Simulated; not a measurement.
# NiFe, PBEsol with spin-orbit coupling: a self-consistent calculation at fixed positions

Program: an electronic-structure code (development build), plane waves with its own PAW datasets. The cell is a known structure type with other elements put in, at an estimated volume, with no exact symmetry. It was generated, and needn't be a real material.

## Input

Lengths are in Å, energies in eV and positions fractional. Keys for the starting density, mixing and convergence are left out.

```yaml
crystal:
  lattice:
    - [2.95242786, 0.03182052, 0.16173329]
    - [0.08554666, 2.8842034, 0.03342629]
    - [0.02649168, -0.0376995, 2.86103058]
  atoms:
    - { symbol: Ni, position: [0.990044501, 0.01061569, 0.019283028], spin: 1.24, spin_axis: [0.83047, 0.0167, -0.55682] }
    - { symbol: Fe, position: [0.52530509, 0.480940537, 0.482037652], spin: 2.49, spin_axis: [-0.52728, -0.29891, -0.79538] }
kpoints:
  mp_grid: { grid: [6, 6, 6], shift: [0.0, 0.0, 0.0] }
magnetization:
  noncollinear: true
  spin_orbit: true
scf:
  occupations: { method: fermi_dirac, width: 0.1292 }
hamiltonian:
  pseudopotentials: { kind: paw_fr }
  xc: pbesol
basis:
  ecutwfc: 420
```

## Result

The moments were held by a constraint that the input above leaves out: spin_locking {"lock_directions": true}.

- Free energy: -10253.7402 eV per cell, -5126.8701 eV per atom (its zero depends on the PAW datasets)
- Energy extrapolated to zero smearing: -10253.6421 eV per cell
- Valence electrons: 34
- k-points at the start of the run: 216
- Spin: spinor wavefunctions
- Total spin moment of the cell: about (-1.5, -0.8, -2.2) μB

Electrons near each atom are the smooth valence density's integral over a sphere (radii in Å: Ni 1.38, Fe 1.40). The spheres may overlap, only waves up to 11 Å⁻¹ are summed, and the values aren't ionic charges. The spin moments are the program's own, under a smooth weight round each atom that overlaps its neighbours', so an atom can show some of a neighbour's spin and they needn't add up to the total.

| Atom | Electrons | Spin moment (x, y, z), μB |
|---|---|---|
| Ni 1 | 17.80 | -0.03, -0.02, -0.05 |
| Fe 2 | 15.68 | -1.42, -0.80, -2.14 |

Long-wave Fourier components of the smooth valence density, as its integral over the cell times exp(-iG·r), in electrons:

| h k l | d, Å | Re | Im |
|---|---|---|---|
| 1 0 0 | 2.949 | 2.34 | 2.65 |
| 0 1 0 | 2.883 | 2.27 | -2.23 |
| 0 0 1 | 2.856 | 2.20 | -2.87 |
| 1 0 1 | 2.120 | 19.7 | -1.05 |
| 1 1 0 | 2.105 | 19.6 | -0.39 |
| 0 1 -1 | 2.033 | 19.0 | 0.63 |
| 0 1 1 | 2.025 | 18.6 | -0.02 |
| 1 -1 0 | 2.020 | 18.5 | -0.96 |
| 1 0 -1 | 1.989 | 18.2 | -0.33 |
| 1 1 1 | 1.730 | 1.92 | -1.67 |
| 1 -1 1 | 1.687 | 2.04 | 1.22 |
| 1 1 -1 | 1.661 | 1.95 | 2.06 |
| 1 -1 -1 | 1.614 | 2.13 | 4.60 |
| 2 0 0 | 1.474 | 13.1 | -0.85 |
